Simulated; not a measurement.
# Zn6Dy2Au3, PBE: a self-consistent calculation at fixed positions

Program: an electronic-structure code (development build), plane waves with its own PAW datasets. The cell is a known structure type with other elements put in, at an estimated volume. It was generated, and needn't be a real material.

## Input

Lengths are in Å, energies in eV and positions fractional. Keys for the starting density, mixing and convergence are left out.

```yaml
crystal:
  lattice:
    - [7.720542, 0.0, 0.0]
    - [-3.860271, 6.686186, 0.0]
    - [0.0, 0.0, 4.125918]
  atoms:
    - { symbol: Zn, position: [0.1897, 0.0, 0.0] }
    - { symbol: Zn, position: [0.8103, 0.8103, 0.0] }
    - { symbol: Zn, position: [0.0, 0.1897, 0.0] }
    - { symbol: Dy, position: [0.3333, 0.6667, 0.0] }
    - { symbol: Dy, position: [0.6667, 0.3333, 0.0] }
    - { symbol: Au, position: [0.3827, 0.0, 0.5] }
    - { symbol: Au, position: [0.6173, 0.6173, 0.5] }
    - { symbol: Au, position: [0.0, 0.3827, 0.5] }
    - { symbol: Zn, position: [0.7112, 0.0, 0.5] }
    - { symbol: Zn, position: [0.2888, 0.2888, 0.5] }
    - { symbol: Zn, position: [0.0, 0.7112, 0.5] }
kpoints:
  mp_grid: { grid: [3, 3, 4], shift: [0.0, 0.0, 0.0] }
magnetization:
  spin_polarized: false
scf:
  occupations: { method: gaussian, width: 0.0133 }
  lower_state_search: "off"
hamiltonian:
  pseudopotentials: { kind: paw }
  xc: pbe
basis:
  ecutwfc: 420
```

## Result

- Free energy: -80569.3600 eV per cell, -7324.4873 eV per atom (its zero depends on the PAW datasets)
- Energy extrapolated to zero smearing: -80569.3530 eV per cell
- Valence electrons: 169
- k-points at the start of the run: 12
- Spin: not polarised

Electrons near each atom are the smooth valence density's integral over a sphere (radii in Å: Zn 1.40, Dy 1.40, Au 1.40). The spheres may overlap, only waves up to 11 Å⁻¹ are summed, and the values aren't ionic charges.

| Atom | Electrons |
|---|---|
| Zn 1 | 11.44 |
| Zn 2 | 11.44 |
| Zn 3 | 11.44 |
| Dy 4 | 17.82 |
| Dy 5 | 17.82 |
| Au 6 | 18.05 |
| Au 7 | 18.04 |
| Au 8 | 18.05 |
| Zn 9 | 11.26 |
| Zn 10 | 11.25 |
| Zn 11 | 11.26 |

Long-wave Fourier components of the smooth valence density, as its integral over the cell times exp(-iG·r), in electrons:

| h k l | d, Å | Re | Im |
|---|---|---|---|
| 1 0 0 | 6.686 | -1.18 | 0.00 |
| 0 1 0 | 6.686 | -1.18 | 0.00 |
| 1 -1 0 | 6.686 | -1.20 | 0.00 |
| 0 0 1 | 4.126 | -13.2 | 0.00 |
| 1 1 0 | 3.860 | -2.84 | -21.1 |
| 2 -1 0 | 3.860 | -2.84 | 21.1 |
| 1 -2 0 | 3.860 | -2.84 | -21.1 |
| 0 1 1 | 3.511 | 3.56 | 0.00 |
| 0 1 -1 | 3.511 | 3.56 | 0.00 |
| 1 0 1 | 3.511 | 3.56 | 0.00 |
| 1 0 -1 | 3.511 | 3.56 | 0.00 |
| 1 -1 1 | 3.511 | 3.54 | 0.00 |
| 1 -1 -1 | 3.511 | 3.54 | 0.00 |
| 2 0 0 | 3.343 | -9.11 | 0.00 |

A later search on this cell and these settings reached a state 9.1 meV per atom lower, so the state above isn't the ground state.
